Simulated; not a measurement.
# Cr6Ir2, a composed functional: a self-consistent calculation at fixed positions

Program: an electronic-structure code (development build), plane waves with its own PAW datasets. The cell matches entry 1525149 of the Crystallography Open Database, at 0.975 times its volume per atom.

## Input

Lengths are in Å, energies in eV and positions fractional. Keys for the starting density, mixing and convergence are left out.

```yaml
crystal:
  lattice:
    - [4.62832212, 0.0, 0.0]
    - [0.0, 4.62832212, 0.0]
    - [0.0, 0.0, 4.62832212]
  atoms:
    - { symbol: Cr, position: [0.25, 0.0, 0.5] }
    - { symbol: Cr, position: [0.5, 0.75, 0.0] }
    - { symbol: Cr, position: [0.75, 0.0, 0.5] }
    - { symbol: Cr, position: [0.5, 0.25, 0.0] }
    - { symbol: Cr, position: [0.0, 0.5, 0.75] }
    - { symbol: Cr, position: [0.0, 0.5, 0.25] }
    - { symbol: Ir, position: [0.0, 0.0, 0.0] }
    - { symbol: Ir, position: [0.5, 0.5, 0.5] }
kpoints:
  mp_grid: { grid: [4, 4, 4], shift: [0.0, 0.0, 0.0] }
magnetization:
  spin_polarized: false
scf:
  occupations: { method: tetrahedron }
  lower_state_search: "off"
hamiltonian:
  pseudopotentials: { kind: paw }
  xc: { exchange: { rpbe: 0.33, rpw86: 0.67 }, correlation: vwn5 }
basis:
  ecutwfc: 420
```

## Result

- Free energy: -44683.9222 eV per cell, -5585.4903 eV per atom (its zero depends on the PAW datasets)
- Valence electrons: 118
- k-points at the start of the run: 10
- Spin: not polarised

Electrons near each atom are the smooth valence density's integral over a sphere (radii in Å: Cr 1.40, Ir 1.40). The spheres may overlap, only waves up to 11 Å⁻¹ are summed, and the values aren't ionic charges.

| Atom | Electrons |
|---|---|
| Cr 1 | 13.95 |
| Cr 2 | 13.95 |
| Cr 3 | 13.95 |
| Cr 4 | 13.95 |
| Cr 5 | 13.95 |
| Cr 6 | 13.95 |
| Ir 7 | 16.41 |
| Ir 8 | 16.41 |

Long-wave Fourier components of the smooth valence density, as its integral over the cell times exp(-iG·r), in electrons:

| h k l | d, Å | Re | Im |
|---|---|---|---|
| 0 1 1 | 3.273 | 1.59 | 0.00 |
| 0 1 -1 | 3.273 | 1.59 | 0.00 |
| 1 0 1 | 3.273 | 1.59 | 0.00 |
| 1 0 -1 | 3.273 | 1.59 | 0.00 |
| 1 1 0 | 3.273 | 1.59 | 0.00 |
| 1 -1 0 | 3.273 | 1.59 | 0.00 |
| 0 0 2 | 2.314 | 30.0 | 0.00 |
| 0 2 0 | 2.314 | 30.0 | 0.00 |
| 2 0 0 | 2.314 | 30.0 | 0.00 |
| 0 1 2 | 2.070 | 27.4 | 0.00 |
| 0 1 -2 | 2.070 | 27.4 | 0.00 |
| 0 2 1 | 2.070 | -27.4 | 0.00 |
| 0 2 -1 | 2.070 | -27.4 | 0.00 |
| 1 0 2 | 2.070 | -27.4 | 0.00 |

This state isn't known to be the ground state.
